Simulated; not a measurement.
# Mg4Br8, PBE: a self-consistent calculation at fixed positions

Program: an electronic-structure code (development build), plane waves with its own PAW datasets. The cell is strained, with displaced atoms. It was generated, and needn't be a real material.

## Input

Lengths are in Å, energies in eV and positions fractional. Keys for the starting density, mixing and convergence are left out.

```yaml
crystal:
  lattice:
    - [5.622668, 3.336794, 0.055623]
    - [-3.677274, 6.550316, 0.00509]
    - [3.774257, 0.060822, 6.301561]
  atoms:
    - { symbol: Mg, position: [0.997037, 0.004491, 0.016721] }
    - { symbol: Mg, position: [0.996665, 0.518659, 0.011452] }
    - { symbol: Mg, position: [0.502441, 0.24138, 0.986865] }
    - { symbol: Mg, position: [0.493944, 0.741992, 0.010266] }
    - { symbol: Br, position: [0.032854, 0.302496, 0.261179] }
    - { symbol: Br, position: [0.986236, 0.807145, 0.283041] }
    - { symbol: Br, position: [0.550086, 0.080836, 0.270549] }
    - { symbol: Br, position: [0.546018, 0.581389, 0.229126] }
    - { symbol: Br, position: [0.44762, 0.455399, 0.773713] }
    - { symbol: Br, position: [0.405456, 0.961993, 0.776293] }
    - { symbol: Br, position: [0.990933, 0.193303, 0.76719] }
    - { symbol: Br, position: [0.961082, 0.673637, 0.755715] }
kpoints:
  mp_grid: { grid: [3, 3, 3], shift: [0.0, 0.0, 0.0] }
magnetization:
  spin_polarized: false
scf:
  occupations: { method: methfessel_paxton, width: 0.0351 }
  lower_state_search: "off"
hamiltonian:
  pseudopotentials: { kind: paw }
  xc: pbe
basis:
  ecutwfc: 420
```

## Result

- Free energy: -29977.3191 eV per cell, -2498.1099 eV per atom (its zero depends on the PAW datasets)
- Energy extrapolated to zero smearing: -29977.3191 eV per cell
- Valence electrons: 96
- k-points at the start of the run: 14
- Spin: not polarised

Electrons near each atom are the smooth valence density's integral over a sphere (radii in Å: Mg 1.40, Br 1.40). The spheres may overlap, only waves up to 11 Å⁻¹ are summed, and the values aren't ionic charges.

| Atom | Electrons |
|---|---|
| Mg 1 | 9.10 |
| Mg 2 | 9.06 |
| Mg 3 | 8.86 |
| Mg 4 | 8.98 |
| Br 5 | 6.14 |
| Br 6 | 6.13 |
| Br 7 | 6.11 |
| Br 8 | 6.20 |
| Br 9 | 6.18 |
| Br 10 | 6.19 |
| Br 11 | 6.15 |
| Br 12 | 6.14 |

Long-wave Fourier components of the smooth valence density, as its integral over the cell times exp(-iG·r), in electrons:

| h k l | d, Å | Re | Im |
|---|---|---|---|
| 0 1 0 | 7.197 | -0.37 | 0.20 |
| 0 0 1 | 6.274 | 36.4 | -1.46 |
| 1 0 1 | 5.837 | 3.54 | -1.39 |
| 1 0 0 | 5.757 | 1.61 | -0.44 |
| 0 1 -1 | 5.585 | -2.87 | 1.34 |
| 1 1 0 | 4.881 | -1.27 | -0.38 |
| 1 -1 1 | 4.794 | 4.03 | -0.97 |
| 1 1 1 | 4.311 | 2.13 | -1.10 |
| 1 -1 0 | 4.189 | 1.59 | -1.57 |
| 0 1 1 | 4.175 | 0.44 | -0.43 |
| 0 2 0 | 3.598 | -0.47 | -7.38 |
| 0 2 -1 | 3.596 | 1.30 | -6.25 |
| 1 0 2 | 3.550 | -0.20 | -1.44 |
| 1 -1 2 | 3.517 | 1.44 | -1.90 |

This state isn't known to be the ground state.
